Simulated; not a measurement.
# YOs2Si2, PBE +U with spin-orbit coupling: a self-consistent calculation at fixed positions

Program: an electronic-structure code (development build), plane waves with its own PAW datasets. The cell matches entry 1538234 of the Crystallography Open Database, at 0.995 times its volume per atom.

## Input

Lengths are in Å, energies in eV and positions fractional. Keys for the starting density, mixing and convergence are left out.

```yaml
crystal:
  lattice:
    - [0.0, 4.128669, 0.0]
    - [4.128669, 0.0, 0.0]
    - [2.064335, 2.064335, -4.837513]
  atoms:
    - { symbol: "Y", position: [0.0, 0.0, 0.0] }
    - { symbol: Os, position: [0.75, 0.25, 0.5] }
    - { symbol: Os, position: [0.25, 0.75, 0.5] }
    - { symbol: Si, position: [0.375, 0.375, 0.25] }
    - { symbol: Si, position: [0.625, 0.625, 0.75] }
kpoints:
  mp_grid: { grid: [5, 5, 4], shift: [0.0, 0.0, 0.0] }
magnetization:
  noncollinear: true
  spin_orbit: true
scf:
  occupations: { method: gaussian, width: 0.0795 }
hamiltonian:
  pseudopotentials: { kind: paw_fr }
  xc: pbe
  hubbard:
    projectors: all-electron-ortho-atomic
    sites: [{ species: Os, l: d, u_eff: 4.08 }]
basis:
  ecutwfc: 420
```

## Result

- Free energy: -27944.3547 eV per cell, -5588.8709 eV per atom (its zero depends on the PAW datasets)
- Energy extrapolated to zero smearing: -27944.3493 eV per cell
- Valence electrons: 51
- k-points at the start of the run: 33
- Spin: spinor wavefunctions, with every site's spin moment under 0.01 μB

Electrons near each atom are the smooth valence density's integral over a sphere (radii in Å: Y 1.40, Os 1.40, Si 1.40). The spheres may overlap, only waves up to 11 Å⁻¹ are summed, and the values aren't ionic charges.

| Atom | Electrons |
|---|---|
| Y 1 | 8.85 |
| Os 2 | 15.24 |
| Os 3 | 15.24 |
| Si 4 | 4.12 |
| Si 5 | 4.12 |

Eigenvalues of the Hubbard occupation matrices (spin and orbital together):

- Os 2 5d: 0.60 0.60 0.71 0.71 0.73 0.73 0.81 0.81 0.84 0.84
- Os 3 5d: 0.60 0.60 0.71 0.71 0.73 0.73 0.81 0.81 0.84 0.84

Long-wave Fourier components of the smooth valence density, as its integral over the cell times exp(-iG·r), in electrons:

| h k l | d, Å | Re | Im |
|---|---|---|---|
| 0 0 1 | 4.838 | -17.8 | 0.00 |
| 0 1 0 | 3.797 | 4.07 | 0.00 |
| 1 0 0 | 3.797 | 4.07 | 0.00 |
| 0 1 1 | 3.797 | 4.06 | 0.00 |
| 1 0 1 | 3.797 | 4.06 | 0.00 |
| 1 -1 0 | 2.919 | -10.7 | 0.00 |
| 1 1 1 | 2.919 | -10.7 | 0.00 |
| 0 1 -1 | 2.542 | 5.07 | 0.00 |
| 1 0 -1 | 2.542 | 5.07 | 0.00 |
| 0 1 2 | 2.542 | 5.06 | 0.00 |
| 1 0 2 | 2.542 | 5.06 | 0.00 |
| 1 1 0 | 2.499 | 18.8 | 0.00 |
| 1 1 2 | 2.499 | 18.7 | 0.00 |
| 1 -1 1 | 2.499 | 18.8 | 0.00 |

This state isn't known to be the ground state.
